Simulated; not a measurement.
# F6RbKCr, a composed functional: a self-consistent calculation at fixed positions

Program: an electronic-structure code (development build), plane waves with its own PAW datasets. The cell is a crystal's, with a point defect. It was generated, and needn't be a real material.

## Input

Lengths are in Å, energies in eV and positions fractional. Keys for the starting density, mixing and convergence are left out.

```yaml
crystal:
  lattice:
    - [-0.019922, 4.427499, 4.3679]
    - [4.399378, 0.011858, 4.33612]
    - [4.518441, 4.514782, -0.107206]
  atoms:
    - { symbol: F, position: [0.801238, 0.245787, 0.185521] }
    - { symbol: F, position: [0.191219, 0.811609, 0.218233] }
    - { symbol: F, position: [0.233808, 0.795692, 0.770087] }
    - { symbol: F, position: [0.802361, 0.1991, 0.753479] }
    - { symbol: F, position: [0.212797, 0.224628, 0.804988] }
    - { symbol: F, position: [0.737962, 0.78561, 0.254038] }
    - { symbol: Rb, position: [0.752563, 0.749439, 0.763534] }
    - { symbol: K, position: [0.556782, 0.494223, 0.464564] }
    - { symbol: Cr, position: [0.996487, 0.993594, 0.046747] }
kpoints:
  mp_grid: { grid: [4, 4, 4], shift: [0.0, 0.0, 0.5] }
magnetization:
  spin_polarized: false
scf:
  occupations: { method: fermi_dirac, width: 0.1254 }
  lower_state_search: "off"
hamiltonian:
  pseudopotentials: { kind: paw }
  xc: { exchange: { rpbe: 0.41, rpw86: 0.59 }, correlation: lyp }
basis:
  ecutwfc: 420
```

## Result

- Free energy: -13127.9579 eV per cell, -1458.6620 eV per atom (its zero depends on the PAW datasets)
- Energy extrapolated to zero smearing: -13127.7286 eV per cell
- Valence electrons: 74
- k-points at the start of the run: 32
- Spin: not polarised

Electrons near each atom are the smooth valence density's integral over a sphere (radii in Å: F 0.96, Rb 1.40, K 1.40, Cr 1.40). The spheres may overlap, only waves up to 11 Å⁻¹ are summed, and the values aren't ionic charges.

| Atom | Electrons |
|---|---|
| F 1 | 6.71 |
| F 2 | 6.77 |
| F 3 | 6.61 |
| F 4 | 6.63 |
| F 5 | 6.63 |
| F 6 | 6.67 |
| Rb 7 | 7.42 |
| K 8 | 8.02 |
| Cr 9 | 14.60 |

Long-wave Fourier components of the smooth valence density, as its integral over the cell times exp(-iG·r), in electrons:

| h k l | d, Å | Re | Im |
|---|---|---|---|
| 0 0 1 | 5.255 | 11.6 | 2.16 |
| 1 0 0 | 5.120 | 13.2 | 9.18 |
| 1 1 1 | 5.088 | 9.08 | -8.34 |
| 0 1 0 | 5.071 | 13.5 | 6.07 |
| 0 1 1 | 4.466 | 24.1 | -2.70 |
| 1 0 1 | 4.464 | 25.2 | -4.43 |
| 1 1 0 | 4.404 | 23.9 | -5.99 |
| 1 1 2 | 3.192 | 7.89 | -9.84 |
| 1 0 -1 | 3.186 | 8.69 | -1.67 |
| 0 1 -1 | 3.161 | 8.82 | -0.89 |
| 1 -1 0 | 3.123 | 10.6 | -0.85 |
| 2 1 1 | 3.109 | 8.14 | -9.01 |
| 1 2 1 | 3.088 | 8.64 | 1.42 |
| 0 1 2 | 2.734 | -4.09 | -12.0 |

This state isn't known to be the ground state.
